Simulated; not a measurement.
# Ag2Ga2S4, a composed functional: a self-consistent calculation at fixed positions

Program: an electronic-structure code (development build), plane waves with its own PAW datasets. The cell is a known structure type with other elements put in, at an estimated volume. It was generated, and needn't be a real material.

## Input

Lengths are in Å, energies in eV and positions fractional. Keys for the starting density, mixing and convergence are left out.

```yaml
crystal:
  lattice:
    - [0.0, 5.510891, 0.0]
    - [5.510891, 0.0, 0.0]
    - [2.755446, 2.755446, -5.39726]
  atoms:
    - { symbol: Ag, position: [0.0, 0.0, 0.0] }
    - { symbol: Ag, position: [0.75, 0.25, 0.5] }
    - { symbol: Ga, position: [0.5, 0.5, 0.0] }
    - { symbol: Ga, position: [0.25, 0.75, 0.5] }
    - { symbol: S, position: [0.375, 0.37885, 0.75] }
    - { symbol: S, position: [0.62115, 0.125, 0.25] }
    - { symbol: S, position: [0.875, 0.87115, 0.75] }
    - { symbol: S, position: [0.12885, 0.625, 0.25] }
kpoints:
  mp_grid: { grid: [4, 4, 4], shift: [0.0, 0.0, 0.5] }
magnetization:
  spin_polarized: false
scf:
  occupations: { method: fermi_dirac }
  lower_state_search: "off"
hamiltonian:
  pseudopotentials: { kind: paw }
  xc: { exchange: { slater: 0.66, rpw86: 0.34 }, correlation: pbe }
basis:
  ecutwfc: 420
```

## Result

- Free energy: -25909.3850 eV per cell, -3238.6731 eV per atom (its zero depends on the PAW datasets)
- Energy extrapolated to zero smearing: -25909.3847 eV per cell
- Valence electrons: 88
- k-points at the start of the run: 11
- Spin: not polarised

Electrons near each atom are the smooth valence density's integral over a sphere (radii in Å: Ag 1.40, Ga 1.40, S 1.32). The spheres may overlap, only waves up to 11 Å⁻¹ are summed, and the values aren't ionic charges.

| Atom | Electrons |
|---|---|
| Ag 1 | 18.34 |
| Ag 2 | 18.34 |
| Ga 3 | 12.14 |
| Ga 4 | 12.14 |
| S 5 | 5.43 |
| S 6 | 5.43 |
| S 7 | 5.43 |
| S 8 | 5.43 |

Long-wave Fourier components of the smooth valence density, as its integral over the cell times exp(-iG·r), in electrons:

| h k l | d, Å | Re | Im |
|---|---|---|---|
| 0 1 0 | 4.908 | 4.95 | -4.95 |
| 0 1 1 | 4.908 | 4.95 | 4.95 |
| 1 0 0 | 4.908 | 4.95 | 4.95 |
| 1 0 1 | 4.908 | 4.95 | -4.95 |
| 1 1 0 | 3.159 | 44.6 | 11.3 |
| 1 1 2 | 3.159 | 44.6 | -11.3 |
| 1 -1 1 | 3.159 | 44.6 | 11.3 |
| 1 -1 -1 | 3.159 | 44.6 | -11.3 |
| 0 1 2 | 3.013 | 3.77 | -3.77 |
| 0 1 -1 | 3.013 | 3.77 | 3.77 |
| 1 0 2 | 3.013 | 3.77 | 3.77 |
| 1 0 -1 | 3.013 | 3.77 | -3.77 |
| 0 2 1 | 2.755 | 32.0 | 0.00 |
| 2 0 1 | 2.755 | 32.0 | 0.00 |

This state isn't known to be the ground state.
